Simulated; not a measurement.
# Bi2Sn2, a composed functional: a self-consistent calculation at fixed positions

Program: an electronic-structure code (development build), plane waves with its own PAW datasets. The cell is a known structure type with other elements put in, at an estimated volume. It was generated, and needn't be a real material.

## Input

Lengths are in Å, energies in eV and positions fractional. Keys for the starting density, mixing and convergence are left out.

```yaml
crystal:
  lattice:
    - [5.132805, 0.0, 0.0]
    - [0.0, 5.132805, 0.0]
    - [0.0, 0.0, 4.392806]
  atoms:
    - { symbol: Bi, position: [0.5, 0.5, 0.0] }
    - { symbol: Sn, position: [0.0, 0.5, 0.5] }
    - { symbol: Sn, position: [0.5, 0.0, 0.5] }
    - { symbol: Bi, position: [0.0, 0.0, 0.0] }
kpoints:
  mp_grid: { grid: [4, 4, 4], shift: [0.0, 0.0, 0.0] }
magnetization:
  spin_polarized: false
scf:
  occupations: { method: fermi_dirac }
  lower_state_search: "off"
hamiltonian:
  pseudopotentials: { kind: paw }
  xc: { exchange: { b88: 0.51, pbe: 0.49 }, correlation: lda }
basis:
  ecutwfc: 420
```

## Result

- Free energy: -37216.6147 eV per cell, -9304.1537 eV per atom (its zero depends on the PAW datasets)
- Energy extrapolated to zero smearing: -37216.5577 eV per cell
- Valence electrons: 58
- k-points at the start of the run: 18
- Spin: not polarised

Electrons near each atom are the smooth valence density's integral over a sphere (radii in Å: Bi 1.40, Sn 1.40). The spheres may overlap, only waves up to 11 Å⁻¹ are summed, and the values aren't ionic charges.

| Atom | Electrons |
|---|---|
| Bi 1 | 12.84 |
| Sn 2 | 12.16 |
| Sn 3 | 12.16 |
| Bi 4 | 12.84 |

Long-wave Fourier components of the smooth valence density, as its integral over the cell times exp(-iG·r), in electrons:

| h k l | d, Å | Re | Im |
|---|---|---|---|
| 0 0 1 | 4.393 | 0.54 | 0.00 |
| 1 1 0 | 3.629 | 0.12 | 0.00 |
| 1 -1 0 | 3.629 | 0.12 | 0.00 |
| 1 1 1 | 2.798 | 29.9 | 0.00 |
| 1 1 -1 | 2.798 | 29.9 | 0.00 |
| 1 -1 1 | 2.798 | 29.9 | 0.00 |
| 1 -1 -1 | 2.798 | 29.9 | 0.00 |
| 0 2 0 | 2.566 | 27.1 | 0.00 |
| 2 0 0 | 2.566 | 27.1 | 0.00 |
| 0 2 1 | 2.216 | -1.45 | 0.00 |
| 0 2 -1 | 2.216 | -1.45 | 0.00 |
| 2 0 1 | 2.216 | -1.45 | 0.00 |
| 2 0 -1 | 2.216 | -1.45 | 0.00 |
| 0 0 2 | 2.196 | 22.0 | 0.00 |

This state isn't known to be the ground state.
